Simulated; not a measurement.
# Sb4K2Ru2, a composed functional: a self-consistent calculation at fixed positions

Program: an electronic-structure code (development build), plane waves with its own PAW datasets. The cell is a known structure type with other elements put in, then strained and with its atoms displaced. It was generated, and needn't be a real material.

## Input

Lengths are in Å, energies in eV and positions fractional. Keys for the starting density, mixing and convergence are left out.

```yaml
crystal:
  lattice:
    - [4.45255, -0.022933, -0.014971]
    - [-0.022933, 4.563545, 0.000571]
    - [-0.031066, 0.001184, 9.426918]
  atoms:
    - { symbol: Sb, position: [0.762928, 0.23917, 0.992904] }
    - { symbol: Sb, position: [0.258375, 0.720707, 0.013279] }
    - { symbol: K, position: [0.269698, 0.274509, 0.658697] }
    - { symbol: K, position: [0.757183, 0.782789, 0.340937] }
    - { symbol: Ru, position: [0.267459, 0.240295, 0.083735] }
    - { symbol: Ru, position: [0.752317, 0.742359, 0.92945] }
    - { symbol: Sb, position: [0.213345, 0.256273, 0.321124] }
    - { symbol: Sb, position: [0.712488, 0.729748, 0.682766] }
kpoints:
  mp_grid: { grid: [4, 4, 2], shift: [0.5, 0.0, 0.0] }
magnetization:
  spin_polarized: false
scf:
  occupations: { method: fermi_dirac, width: 0.1131 }
  lower_state_search: "off"
hamiltonian:
  pseudopotentials: { kind: paw }
  xc: { exchange: pbe, correlation: lda }
basis:
  ecutwfc: 420
```

## Result

- Free energy: -41134.9059 eV per cell, -5141.8632 eV per atom (its zero depends on the PAW datasets)
- Energy extrapolated to zero smearing: -41134.7764 eV per cell
- Valence electrons: 110
- k-points at the start of the run: 16
- Spin: not polarised

Electrons near each atom are the smooth valence density's integral over a sphere (radii in Å: Sb 1.40, K 1.40, Ru 1.40). The spheres may overlap, only waves up to 11 Å⁻¹ are summed, and the values aren't ionic charges.

| Atom | Electrons |
|---|---|
| Sb 1 | 13.87 |
| Sb 2 | 13.90 |
| K 3 | 7.98 |
| K 4 | 7.96 |
| Ru 5 | 16.24 |
| Ru 6 | 16.20 |
| Sb 7 | 13.48 |
| Sb 8 | 13.39 |

Long-wave Fourier components of the smooth valence density, as its integral over the cell times exp(-iG·r), in electrons:

| h k l | d, Å | Re | Im |
|---|---|---|---|
| 0 0 1 | 9.427 | 33.9 | -1.51 |
| 0 0 2 | 4.713 | 17.0 | -1.77 |
| 0 1 0 | 4.563 | -2.78 | -0.30 |
| 1 0 0 | 4.452 | -1.45 | 0.09 |
| 0 1 1 | 4.108 | -20.1 | -2.60 |
| 0 1 -1 | 4.107 | 19.0 | 3.83 |
| 1 0 -1 | 4.036 | 21.0 | 5.41 |
| 1 0 1 | 4.016 | -21.9 | -3.85 |
| 0 1 2 | 3.279 | -10.4 | 2.70 |
| 0 1 -2 | 3.278 | 9.97 | -0.88 |
| 1 0 -2 | 3.247 | 15.5 | -4.29 |
| 1 0 2 | 3.226 | -15.2 | 6.60 |
| 1 -1 0 | 3.203 | 31.2 | 5.75 |
| 1 1 0 | 3.171 | -30.1 | -1.10 |

This state isn't known to be the ground state.
